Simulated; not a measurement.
# LaSmO2Se, LDA: a self-consistent calculation at fixed positions

Program: an electronic-structure code (development build), plane waves with its own PAW datasets. The cell is a crystal's, with a point defect. It was generated, and needn't be a real material.

## Input

Lengths are in Å, energies in eV and positions fractional. Keys for the starting density, mixing and convergence are left out.

```yaml
crystal:
  lattice:
    - [2.000606, 3.486751, 0.009089]
    - [-1.964486, 3.465897, 0.007588]
    - [0.002629, 0.016854, 6.953624]
  atoms:
    - { symbol: La, position: [0.348365, 0.340661, 0.274153] }
    - { symbol: Sm, position: [0.70402, 0.652503, 0.705997] }
    - { symbol: O, position: [0.342697, 0.302105, 0.642071] }
    - { symbol: O, position: [0.629044, 0.714914, 0.370885] }
    - { symbol: Se, position: [0.978201, 0.033382, 0.994412] }
kpoints:
  mp_grid: { grid: [5, 5, 3], shift: [0.5, 0.5, 0.0] }
magnetization:
  spin_polarized: false
scf:
  occupations: { method: fermi_dirac, width: 0.0369 }
  lower_state_search: "off"
hamiltonian:
  pseudopotentials: { kind: paw }
  xc: lda
basis:
  ecutwfc: 420
```

## Result

- Free energy: -20623.6175 eV per cell, -4124.7235 eV per atom (its zero depends on the PAW datasets)
- Energy extrapolated to zero smearing: -20623.5165 eV per cell
- Valence electrons: 55
- k-points at the start of the run: 38
- Spin: not polarised

Electrons near each atom are the smooth valence density's integral over a sphere (radii in Å: La 1.40, Sm 1.40, O 0.95, Se 1.40). The spheres may overlap, only waves up to 11 Å⁻¹ are summed, and the values aren't ionic charges.

| Atom | Electrons |
|---|---|
| La 1 | 8.31 |
| Sm 2 | 13.77 |
| O 3 | 5.62 |
| O 4 | 5.66 |
| Se 5 | 15.13 |

Long-wave Fourier components of the smooth valence density, as its integral over the cell times exp(-iG·r), in electrons:

| h k l | d, Å | Re | Im |
|---|---|---|---|
| 0 0 1 | 6.954 | 2.16 | 5.47 |
| 0 0 2 | 3.477 | -2.58 | -2.73 |
| 1 1 0 | 3.476 | -1.90 | -4.12 |
| 1 0 0 | 3.460 | -0.05 | 6.40 |
| 0 1 0 | 3.429 | 0.63 | 1.47 |
| 1 1 1 | 3.115 | 21.7 | -2.85 |
| 1 1 -1 | 3.103 | 11.4 | 4.57 |
| 1 0 1 | 3.101 | 9.69 | 0.59 |
| 1 0 -1 | 3.094 | 22.2 | -0.88 |
| 0 1 1 | 3.077 | 10.5 | -6.83 |
| 0 1 -1 | 3.073 | 18.0 | -1.43 |
| 1 1 2 | 2.464 | 17.2 | 3.82 |
| 1 0 2 | 2.456 | 11.2 | -1.12 |
| 1 1 -2 | 2.452 | 12.0 | -1.67 |

This state isn't known to be the ground state.
